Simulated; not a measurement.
# V4Ga10, PBE: a self-consistent calculation at fixed positions

Program: an electronic-structure code (development build), plane waves with its own PAW datasets. The cell is strained, with displaced atoms. It was generated, and needn't be a real material.

## Input

Lengths are in Å, energies in eV and positions fractional. Keys for the starting density, mixing and convergence are left out.

```yaml
crystal:
  lattice:
    - [9.181171, -0.00445, 0.002143]
    - [-0.00445, 9.175748, -0.058145]
    - [0.000644, -0.01746, 2.748576]
  atoms:
    - { symbol: V, position: [0.321215, 0.791742, 0.452565] }
    - { symbol: V, position: [0.184919, 0.323495, 0.458398] }
    - { symbol: V, position: [0.705603, 0.146728, 0.496018] }
    - { symbol: V, position: [0.81403, 0.706808, 0.489665] }
    - { symbol: Ga, position: [0.281142, 0.554305, 0.99205] }
    - { symbol: Ga, position: [0.441506, 0.301434, 0.009627] }
    - { symbol: Ga, position: [0.686684, 0.443564, 0.066711] }
    - { symbol: Ga, position: [0.571679, 0.684304, 0.960075] }
    - { symbol: Ga, position: [0.806681, 0.947889, 0.979552] }
    - { symbol: Ga, position: [0.897035, 0.204738, 0.073305] }
    - { symbol: Ga, position: [0.236041, 0.076854, 0.991819] }
    - { symbol: Ga, position: [0.035884, 0.793398, 0.030382] }
    - { symbol: Ga, position: [0.509912, 0.010126, 0.94513] }
    - { symbol: Ga, position: [0.024591, 0.507122, 0.032841] }
kpoints:
  mp_grid: { grid: [2, 2, 7], shift: [0.0, 0.0, 0.5] }
magnetization:
  spin_polarized: false
scf:
  occupations: { method: fermi_dirac }
  lower_state_search: "off"
hamiltonian:
  pseudopotentials: { kind: paw }
  xc: pbe
basis:
  ecutwfc: 420
```

## Result

- Free energy: -49479.4813 eV per cell, -3534.2487 eV per atom (its zero depends on the PAW datasets)
- Energy extrapolated to zero smearing: -49479.3616 eV per cell
- Valence electrons: 182
- k-points at the start of the run: 16
- Spin: not polarised

Electrons near each atom are the smooth valence density's integral over a sphere (radii in Å: V 1.40, Ga 1.40). The spheres may overlap, only waves up to 11 Å⁻¹ are summed, and the values aren't ionic charges.

| Atom | Electrons |
|---|---|
| V 1 | 12.00 |
| V 2 | 12.23 |
| V 3 | 12.67 |
| V 4 | 12.32 |
| Ga 5 | 12.30 |
| Ga 6 | 12.08 |
| Ga 7 | 12.05 |
| Ga 8 | 12.14 |
| Ga 9 | 12.47 |
| Ga 10 | 12.36 |
| Ga 11 | 12.06 |
| Ga 12 | 12.20 |
| Ga 13 | 12.17 |
| Ga 14 | 12.20 |

Long-wave Fourier components of the smooth valence density, as its integral over the cell times exp(-iG·r), in electrons:

| h k l | d, Å | Re | Im |
|---|---|---|---|
| 1 0 0 | 9.181 | -1.69 | 3.83 |
| 0 1 0 | 9.175 | -0.84 | 0.40 |
| 1 -1 0 | 6.493 | -3.75 | 6.27 |
| 1 1 0 | 6.487 | -6.61 | 13.5 |
| 2 0 0 | 4.591 | -18.0 | 3.95 |
| 0 2 0 | 4.588 | -8.78 | -8.07 |
| 2 -1 0 | 4.107 | 0.13 | 6.33 |
| 1 -2 0 | 4.105 | -13.1 | -4.30 |
| 2 1 0 | 4.104 | -7.93 | 19.3 |
| 1 2 0 | 4.102 | 4.64 | 3.72 |
| 2 -2 0 | 3.247 | -7.26 | -21.3 |
| 2 2 0 | 3.243 | -8.43 | -4.61 |
| 3 0 0 | 3.060 | -1.39 | 5.92 |
| 0 3 0 | 3.058 | 0.10 | -13.8 |

This state isn't known to be the ground state.
